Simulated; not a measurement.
# S8Nb4Ga, PBE: a self-consistent calculation at fixed positions

Program: an electronic-structure code (development build), plane waves with its own PAW datasets. The cell is a crystal's, with a point defect. It was generated, and needn't be a real material.

## Input

Lengths are in Å, energies in eV and positions fractional. Keys for the starting density, mixing and convergence are left out.

```yaml
crystal:
  lattice:
    - [-0.002016, 4.931707, 4.895577]
    - [4.876084, 0.047059, 4.846503]
    - [4.991739, 4.998288, -0.068597]
  atoms:
    - { symbol: S, position: [0.013191, 0.016684, 0.979039] }
    - { symbol: Nb, position: [0.596579, 0.624186, 0.604969] }
    - { symbol: Nb, position: [0.19539, 0.591131, 0.619856] }
    - { symbol: Nb, position: [0.583973, 0.597152, 0.20721] }
    - { symbol: Nb, position: [0.639027, 0.204665, 0.592744] }
    - { symbol: S, position: [0.347771, 0.358666, 0.388788] }
    - { symbol: S, position: [0.884289, 0.369855, 0.375392] }
    - { symbol: S, position: [0.35078, 0.38067, 0.901434] }
    - { symbol: Ga, position: [0.380768, 0.901573, 0.334368] }
    - { symbol: S, position: [0.867042, 0.862774, 0.849868] }
    - { symbol: S, position: [0.419402, 0.846329, 0.88547] }
    - { symbol: S, position: [0.879615, 0.840108, 0.399012] }
    - { symbol: S, position: [0.850188, 0.430836, 0.890119] }
kpoints:
  mp_grid: { grid: [3, 3, 3], shift: [0.0, 0.5, 0.5] }
magnetization:
  spin_polarized: false
scf:
  occupations: { method: fermi_dirac }
  lower_state_search: "off"
hamiltonian:
  pseudopotentials: { kind: paw }
  xc: pbe
basis:
  ecutwfc: 420
```

## Result

- Free energy: -29211.2965 eV per cell, -2247.0228 eV per atom (its zero depends on the PAW datasets)
- Energy extrapolated to zero smearing: -29211.1386 eV per cell
- Valence electrons: 113
- k-points at the start of the run: 14
- Spin: not polarised

Electrons near each atom are the smooth valence density's integral over a sphere (radii in Å: S 1.32, Nb 1.40, Ga 1.40). The spheres may overlap, only waves up to 11 Å⁻¹ are summed, and the values aren't ionic charges.

| Atom | Electrons |
|---|---|
| S 1 | 5.19 |
| Nb 2 | 11.68 |
| Nb 3 | 11.82 |
| Nb 4 | 11.98 |
| Nb 5 | 11.94 |
| S 6 | 5.53 |
| S 7 | 5.95 |
| S 8 | 5.63 |
| Ga 9 | 12.50 |
| S 10 | 5.38 |
| S 11 | 5.40 |
| S 12 | 5.32 |
| S 13 | 5.40 |

Long-wave Fourier components of the smooth valence density, as the integral over the cell of the density times exp(-iG·r), in electrons:

| h k l | d, Å | Re | Im |
|---|---|---|---|
| 0 0 1 | 5.786 | -20.5 | 3.54 |
| 1 0 0 | 5.683 | -21.7 | 5.01 |
| 1 1 1 | 5.679 | -24.0 | -4.59 |
| 0 1 0 | 5.608 | -13.9 | 14.4 |
| 1 0 1 | 4.941 | 8.55 | 6.25 |
| 0 1 1 | 4.933 | 11.2 | -6.75 |
| 1 1 0 | 4.904 | 11.4 | -8.30 |
| 1 1 2 | 3.531 | 11.1 | -1.16 |
| 1 0 -1 | 3.520 | 11.9 | -6.63 |
| 0 1 -1 | 3.487 | 1.03 | 4.15 |
| 2 1 1 | 3.474 | 11.8 | -2.11 |
| 1 -1 0 | 3.451 | -0.62 | 2.69 |
| 1 2 1 | 3.437 | 0.67 | 5.42 |
| 0 1 2 | 3.013 | 1.77 | 7.11 |

This state isn't known to be the ground state.
